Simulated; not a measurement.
# KInF6Cs2, a composed functional: a self-consistent calculation at fixed positions

Program: an electronic-structure code (development build), plane waves with its own PAW datasets. The cell is a known structure type with other elements put in, then strained and with its atoms displaced. It was generated, and needn't be a real material.

## Input

Lengths are in Å, energies in eV and positions fractional. Keys for the starting density, mixing and convergence are left out.

```yaml
crystal:
  lattice:
    - [-0.033579, 4.607574, 4.644778]
    - [4.610305, -0.043058, 4.654257]
    - [4.673324, 4.680072, -0.106077]
  atoms:
    - { symbol: K, position: [0.494007, 0.502078, 0.500548] }
    - { symbol: In, position: [0.995067, 0.990438, 0.003166] }
    - { symbol: F, position: [0.780656, 0.209072, 0.216522] }
    - { symbol: F, position: [0.210506, 0.79031, 0.213687] }
    - { symbol: F, position: [0.21421, 0.783504, 0.77802] }
    - { symbol: F, position: [0.784862, 0.21549, 0.786415] }
    - { symbol: F, position: [0.212635, 0.212442, 0.783033] }
    - { symbol: F, position: [0.781668, 0.786135, 0.214807] }
    - { symbol: Cs, position: [0.244021, 0.248511, 0.25734] }
    - { symbol: Cs, position: [0.760058, 0.752871, 0.746847] }
kpoints:
  mp_grid: { grid: [4, 4, 4], shift: [0.5, 0.5, 0.0] }
magnetization:
  spin_polarized: false
scf:
  occupations: { method: fermi_dirac }
  lower_state_search: "off"
hamiltonian:
  pseudopotentials: { kind: paw }
  xc: { exchange: r2scan, correlation: pbe }
total_charge: 1
basis:
  ecutwfc: 500
```

## Result

- Free energy: -23397.4880 eV per cell, -2339.7488 eV per atom (its zero depends on the PAW datasets)
- Energy extrapolated to zero smearing: -23397.3372 eV per cell
- Valence electrons: 81
- k-points at the start of the run: 32
- Spin: not polarised

Electrons near each atom are the smooth valence density's integral over a sphere (radii in Å: K 1.40, In 1.40, F 0.96, Cs 1.40). The spheres may overlap, only waves up to 11 Å⁻¹ are summed, and the values aren't ionic charges.

| Atom | Electrons |
|---|---|
| K 1 | 7.83 |
| In 2 | 12.00 |
| F 3 | 6.70 |
| F 4 | 6.71 |
| F 5 | 6.71 |
| F 6 | 6.71 |
| F 7 | 6.68 |
| F 8 | 6.73 |
| Cs 9 | 6.66 |
| Cs 10 | 6.66 |

Long-wave Fourier components of the smooth valence density, as its integral over the cell times exp(-iG·r), in electrons:

| h k l | d, Å | Re | Im |
|---|---|---|---|
| 0 0 1 | 5.491 | 11.2 | -0.12 |
| 0 1 0 | 5.394 | 12.5 | 0.75 |
| 1 0 0 | 5.379 | 12.5 | 0.18 |
| 1 1 1 | 5.328 | 11.7 | 0.84 |
| 1 1 0 | 4.701 | 19.7 | 1.45 |
| 1 0 1 | 4.664 | 19.8 | 1.21 |
| 0 1 1 | 4.658 | 19.6 | -0.10 |
| 0 1 -1 | 3.352 | 11.6 | 0.95 |
| 1 0 -1 | 3.343 | 11.2 | 0.71 |
| 1 1 2 | 3.306 | 11.2 | -0.12 |
| 1 -1 0 | 3.286 | 11.3 | -0.12 |
| 1 2 1 | 3.275 | 11.3 | -0.58 |
| 2 1 1 | 3.271 | 11.2 | 1.08 |
| 1 1 -1 | 2.868 | 0.44 | 0.57 |

This state isn't known to be the ground state.
